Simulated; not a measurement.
# O6Ti2Ru2, r2SCAN: a self-consistent calculation at fixed positions

Program: an electronic-structure code (development build), plane waves with its own PAW datasets. The cell is a known structure type with other elements put in, at an estimated volume. It was generated, and needn't be a real material.

## Input

Lengths are in Å, energies in eV and positions fractional. Keys for the starting density, mixing and convergence are left out.

```yaml
crystal:
  lattice:
    - [2.402909, -4.61595, 0.0]
    - [0.0, 2.933412, -4.298382]
    - [5.635036, 0.0, 0.0]
  atoms:
    - { symbol: O, position: [0.823, 0.779, 0.735] }
    - { symbol: O, position: [0.486, 0.044, 0.735] }
    - { symbol: O, position: [0.221, 0.442, 0.735] }
    - { symbol: O, position: [0.177, 0.221, 0.265] }
    - { symbol: O, position: [0.514, 0.956, 0.265] }
    - { symbol: O, position: [0.779, 0.558, 0.265] }
    - { symbol: Ti, position: [0.707, 0.8535, 0.4395] }
    - { symbol: Ti, position: [0.293, 0.1465, 0.5605] }
    - { symbol: Ru, position: [0.2902, 0.6451, 0.0647] }
    - { symbol: Ru, position: [0.7098, 0.3549, 0.9353] }
kpoints:
  mp_grid: { grid: [5, 4, 4], shift: [0.5, 0.5, 0.0] }
magnetization:
  spin_polarized: false
scf:
  occupations: { method: fermi_dirac }
  lower_state_search: "off"
hamiltonian:
  pseudopotentials: { kind: paw }
  xc: r2scan
basis:
  ecutwfc: 500
```

## Result

- Free energy: -20206.1586 eV per cell, -2020.6159 eV per atom (its zero depends on the PAW datasets)
- Energy extrapolated to zero smearing: -20206.0964 eV per cell
- Valence electrons: 92
- k-points at the start of the run: 40
- Spin: not polarised

Electrons near each atom are the smooth valence density's integral over a sphere (radii in Å: O 0.95, Ti 1.40, Ru 1.40). The spheres may overlap, only waves up to 11 Å⁻¹ are summed, and the values aren't ionic charges.

| Atom | Electrons |
|---|---|
| O 1 | 5.74 |
| O 2 | 5.74 |
| O 3 | 5.74 |
| O 4 | 5.74 |
| O 5 | 5.74 |
| O 6 | 5.74 |
| Ti 7 | 11.67 |
| Ti 8 | 11.67 |
| Ru 9 | 15.00 |
| Ru 10 | 15.00 |

Long-wave Fourier components of the smooth valence density, as its integral over the cell times exp(-iG·r), in electrons:

| h k l | d, Å | Re | Im |
|---|---|---|---|
| 0 0 1 | 4.767 | 3.03 | 0.00 |
| 1 -1 0 | 4.298 | -1.95 | 0.00 |
| 0 1 0 | 4.298 | -1.95 | 0.00 |
| 1 0 1 | 4.298 | -1.95 | 0.00 |
| 0 1 1 | 3.813 | -13.9 | 0.00 |
| 1 -1 1 | 3.813 | -13.9 | 0.00 |
| 1 0 0 | 3.813 | -13.9 | 0.00 |
| 1 0 2 | 2.801 | -24.5 | 0.00 |
| 1 -1 -1 | 2.801 | -24.5 | 0.00 |
| 0 1 -1 | 2.801 | -24.5 | 0.00 |
| 1 -2 0 | 2.602 | 18.0 | 0.00 |
| 2 -1 1 | 2.602 | 18.0 | 0.00 |
| 1 1 1 | 2.602 | 18.0 | 0.00 |
| 0 1 2 | 2.415 | -0.02 | 0.00 |

This state isn't known to be the ground state.
